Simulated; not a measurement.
# Co3ScB, PBE: a self-consistent calculation at fixed positions

Program: an electronic-structure code (development build), plane waves with its own PAW datasets. The cell is a known structure type with other elements put in, then strained and with its atoms displaced. It was generated, and needn't be a real material.

## Input

Lengths are in Å, energies in eV and positions fractional. Keys for the starting density, mixing and convergence are left out.

```yaml
crystal:
  lattice:
    - [3.841651, -0.028525, 0.002924]
    - [-0.028525, 3.664919, -0.169855]
    - [0.002924, -0.169855, 3.887004]
  atoms:
    - { symbol: Co, position: [0.005755, 0.472841, 0.480181] }
    - { symbol: Co, position: [0.45139, 0.993918, 0.52172] }
    - { symbol: Co, position: [0.491564, 0.458465, 0.957774] }
    - { symbol: Sc, position: [0.034154, 0.026931, 0.016112] }
    - { symbol: B, position: [0.541443, 0.485421, 0.50438] }
kpoints:
  mp_grid: { grid: [5, 5, 5], shift: [0.5, 0.5, 0.0] }
magnetization:
  spin_polarized: false
scf:
  occupations: { method: fermi_dirac }
  lower_state_search: "off"
hamiltonian:
  pseudopotentials: { kind: paw }
  xc: pbe
basis:
  ecutwfc: 420
```

## Result

- Free energy: -17670.7758 eV per cell, -3534.1552 eV per atom (its zero depends on the PAW datasets)
- Energy extrapolated to zero smearing: -17670.7002 eV per cell
- Valence electrons: 65
- k-points at the start of the run: 63
- Spin: not polarised

Electrons near each atom are the smooth valence density's integral over a sphere (radii in Å: Co 1.39, Sc 1.40, B 1.15). The spheres may overlap, only waves up to 11 Å⁻¹ are summed, and the values aren't ionic charges.

| Atom | Electrons |
|---|---|
| Co 1 | 17.37 |
| Co 2 | 17.49 |
| Co 3 | 17.36 |
| Sc 4 | 10.01 |
| B 5 | 4.00 |

Long-wave Fourier components of the smooth valence density, as its integral over the cell times exp(-iG·r), in electrons:

| h k l | d, Å | Re | Im |
|---|---|---|---|
| 0 0 1 | 3.875 | -8.62 | 3.16 |
| 1 0 0 | 3.841 | -7.75 | -6.64 |
| 0 1 0 | 3.654 | -7.62 | -6.83 |
| 0 1 -1 | 2.786 | -4.78 | -1.73 |
| 1 0 1 | 2.729 | -4.80 | -5.06 |
| 1 0 -1 | 2.727 | -5.75 | 8.64 |
| 1 -1 0 | 2.668 | -4.62 | -3.84 |
| 1 1 0 | 2.628 | -5.19 | -4.24 |
| 0 1 1 | 2.547 | -4.07 | -2.72 |
| 1 -1 1 | 2.268 | 35.6 | 0.79 |
| 1 1 -1 | 2.243 | 34.0 | 4.24 |
| 1 -1 -1 | 2.133 | 31.5 | -3.47 |
| 1 1 1 | 2.113 | 31.0 | 8.25 |
| 0 0 2 | 1.938 | 30.2 | 3.70 |

This state isn't known to be the ground state.
